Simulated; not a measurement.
# CoO, a composed functional: a self-consistent calculation at fixed positions

Program: an electronic-structure code (development build), plane waves with its own PAW datasets. The cell is a known structure type with other elements put in, then strained and with its atoms displaced. It was generated, and needn't be a real material.

## Input

Lengths are in Å, energies in eV and positions fractional. Keys for the starting density, mixing and convergence are left out.

```yaml
crystal:
  lattice:
    - [-0.01854, 2.062098, 2.083245]
    - [2.07143, -0.007194, 2.071898]
    - [2.076457, 2.055778, -0.012221]
  atoms:
    - { symbol: Co, position: [0.953712, 0.984539, 0.013853], spin: 3.0 }
    - { symbol: O, position: [0.526484, 0.497483, 0.552576] }
kpoints:
  mp_grid: { grid: [7, 7, 7], shift: [0, 0, 0] }
magnetization:
  spin_polarized: true
scf:
  occupations: { method: fermi_dirac }
hamiltonian:
  pseudopotentials: { kind: paw }
  xc: { preset: r2scan0, exx: 0.158 }
basis:
  ecutwfc: 500
```

## Result

- Free energy: -5698.1382 eV per cell, -2849.0691 eV per atom (its zero depends on the PAW datasets)
- Energy extrapolated to zero smearing: -5698.1382 eV per cell
- Valence electrons: 23
- k-points at the start of the run: 172
- Spin: collinear
- Total spin moment of the cell: about 3.0 μB

Electrons near each atom are the smooth valence density's integral over a sphere (radii in Å: Co 1.39, O 0.95). The spheres may overlap, only waves up to 11 Å⁻¹ are summed, and the values aren't ionic charges. The spin moments are the program's own, from other spheres that don't overlap.

| Atom | Electrons | Spin moment, μB |
|---|---|---|
| Co 1 | 17.04 | 2.48 |
| O 2 | 5.87 | 0.25 |

Long-wave Fourier components of the smooth valence density, as its integral over the cell times exp(-iG·r), in electrons:

| h k l | d, Å | Re | Im |
|---|---|---|---|
| 1 0 0 | 2.412 | 6.80 | 3.82 |
| 0 0 1 | 2.402 | 7.37 | 0.29 |
| 0 1 0 | 2.394 | 7.15 | 1.02 |
| 1 1 1 | 2.383 | 7.16 | 5.03 |
| 1 1 0 | 2.084 | 12.4 | 3.28 |
| 0 1 1 | 2.083 | 13.0 | -0.90 |
| 1 0 1 | 2.062 | 12.5 | 0.48 |
| 1 0 -1 | 1.482 | 8.22 | 2.86 |
| 1 -1 0 | 1.470 | 8.49 | 1.02 |
| 0 1 -1 | 1.466 | 8.39 | 1.85 |
| 2 1 1 | 1.466 | 7.20 | 2.90 |
| 1 2 1 | 1.465 | 8.02 | 1.97 |
| 1 1 2 | 1.461 | 8.02 | 0.26 |
| 1 -1 -1 | 1.261 | 4.14 | 1.38 |

This state isn't known to be the ground state. A hybrid can settle in a wrong state on a partly filled d or f shell, so these values are doubtful.
